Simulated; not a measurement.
# PtRh2, a composed functional: a self-consistent calculation at fixed positions

Program: an electronic-structure code (development build), plane waves with its own PAW datasets. The cell is a known structure type with other elements put in, at an estimated volume. It was generated, and needn't be a real material.

## Input

Lengths are in Å, energies in eV and positions fractional. Keys for the starting density, mixing and convergence are left out.

```yaml
crystal:
  lattice:
    - [0.0, 2.807442, 2.807442]
    - [2.807442, 0.0, 2.807442]
    - [2.807442, 2.807442, 0.0]
  atoms:
    - { symbol: Pt, position: [0.0, 0.0, 0.0] }
    - { symbol: Rh, position: [0.25, 0.25, 0.25] }
    - { symbol: Rh, position: [0.75, 0.75, 0.75] }
kpoints:
  mp_grid: { grid: [3, 3, 3], shift: [0, 0, 0] }
magnetization:
  spin_polarized: false
scf:
  occupations: { method: gaussian, width: 0.2218 }
hamiltonian:
  pseudopotentials: { kind: paw }
  xc:
    exchange: pbe
    correlation: pbe
    exx: { coeff: 0.135, omega: 0.313 }
basis:
  ecutwfc: 420
```

## Result

The hybrid ran on the mesh above. Its free energy and density were then corrected to a 6×6×6 mesh, by adding the change that a PBE run showed between the two meshes.

- Free energy: -25329.2408 eV per cell, -8443.0803 eV per atom (its zero depends on the PAW datasets)
- Valence electrons: 52
- k-points at the start of the run: 4
- Spin: not polarised

Electrons near each atom are the smooth valence density's integral over a sphere (radii in Å: Pt 1.40, Rh 1.40). The spheres may overlap, only waves up to 11 Å⁻¹ are summed, and the values aren't ionic charges.

| Atom | Electrons |
|---|---|
| Pt 1 | 17.82 |
| Rh 2 | 16.70 |
| Rh 3 | 16.70 |

Long-wave Fourier components of the smooth valence density, as its integral over the cell times exp(-iG·r), in electrons:

| h k l | d, Å | Re | Im |
|---|---|---|---|
| 0 0 1 | 3.242 | 11.5 | 0.00 |
| 0 1 0 | 3.242 | 11.5 | 0.00 |
| 1 0 0 | 3.242 | 11.5 | 0.00 |
| 1 1 1 | 3.242 | 11.5 | 0.00 |
| 0 1 1 | 2.807 | -9.97 | 0.00 |
| 1 0 1 | 2.807 | -9.97 | 0.00 |
| 1 1 0 | 2.807 | -9.97 | 0.00 |
| 0 1 -1 | 1.985 | 19.4 | 0.00 |
| 1 0 -1 | 1.985 | 19.4 | 0.00 |
| 1 1 2 | 1.985 | 19.4 | 0.00 |
| 1 2 1 | 1.985 | 19.4 | 0.00 |
| 1 -1 0 | 1.985 | 19.4 | 0.00 |
| 2 1 1 | 1.985 | 19.4 | 0.00 |
| 0 1 2 | 1.693 | 4.46 | 0.00 |

This state isn't known to be the ground state.
